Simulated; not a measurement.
# LaHfPd, HSE06: a self-consistent calculation at fixed positions

Program: an electronic-structure code (development build), plane waves with its own PAW datasets. The cell is a known structure type with other elements put in, then strained and with its atoms displaced. It was generated, and needn't be a real material.

## Input

Lengths are in Å, energies in eV and positions fractional. Keys for the starting density, mixing and convergence are left out.

```yaml
crystal:
  lattice:
    - [-0.139788, 3.559796, 3.529487]
    - [3.229176, 0.119253, 3.270446]
    - [3.230307, 3.301887, 0.118122]
  atoms:
    - { symbol: La, position: [0.508423, 0.506773, 0.482936] }
    - { symbol: Hf, position: [0.010172, 0.994536, 0.989357] }
    - { symbol: Pd, position: [0.233696, 0.232195, 0.284491] }
kpoints:
  mp_grid: { grid: [3, 3, 3], shift: [0, 0, 0] }
magnetization:
  spin_polarized: false
scf:
  occupations: { method: fermi_dirac }
hamiltonian:
  pseudopotentials: { kind: paw }
  xc: hse06
basis:
  ecutwfc: 420
```

## Result

The hybrid ran on the mesh above. Its free energy and density were then corrected to a 5×5×5 mesh, by adding the change that a PBE run showed between the two meshes.

- Free energy: -28951.2635 eV per cell, -9650.4212 eV per atom (its zero depends on the PAW datasets)
- Valence electrons: 55
- k-points at the start of the run: 14
- Spin: not polarised

Electrons near each atom are the smooth valence density's integral over a sphere (radii in Å: La 1.40, Hf 1.40, Pd 1.40). The spheres may overlap, only waves up to 11 Å⁻¹ are summed, and the values aren't ionic charges.

| Atom | Electrons |
|---|---|
| La 1 | 8.38 |
| Hf 2 | 23.85 |
| Pd 3 | 17.64 |

Long-wave Fourier components of the smooth valence density, as its integral over the cell times exp(-iG·r), in electrons:

| h k l | d, Å | Re | Im |
|---|---|---|---|
| 1 0 0 | 4.103 | 15.7 | -15.1 |
| 1 1 1 | 3.880 | 14.2 | 14.5 |
| 0 0 1 | 3.706 | 11.1 | -12.4 |
| 0 1 0 | 3.703 | 15.5 | -12.4 |
| 1 0 1 | 3.353 | 10.6 | 1.77 |
| 1 1 0 | 3.323 | 10.7 | -3.68 |
| 0 1 1 | 3.296 | 10.3 | 3.48 |
| 2 1 1 | 2.503 | 27.6 | 0.45 |
| 1 -1 0 | 2.397 | 26.3 | -1.56 |
| 1 0 -1 | 2.387 | 25.6 | 0.62 |
| 1 1 2 | 2.307 | 24.9 | -0.20 |
| 1 2 1 | 2.296 | 25.0 | 1.91 |
| 0 1 -1 | 2.240 | 23.9 | 2.03 |
| 2 0 1 | 2.113 | 11.3 | 7.06 |

This state isn't known to be the ground state.
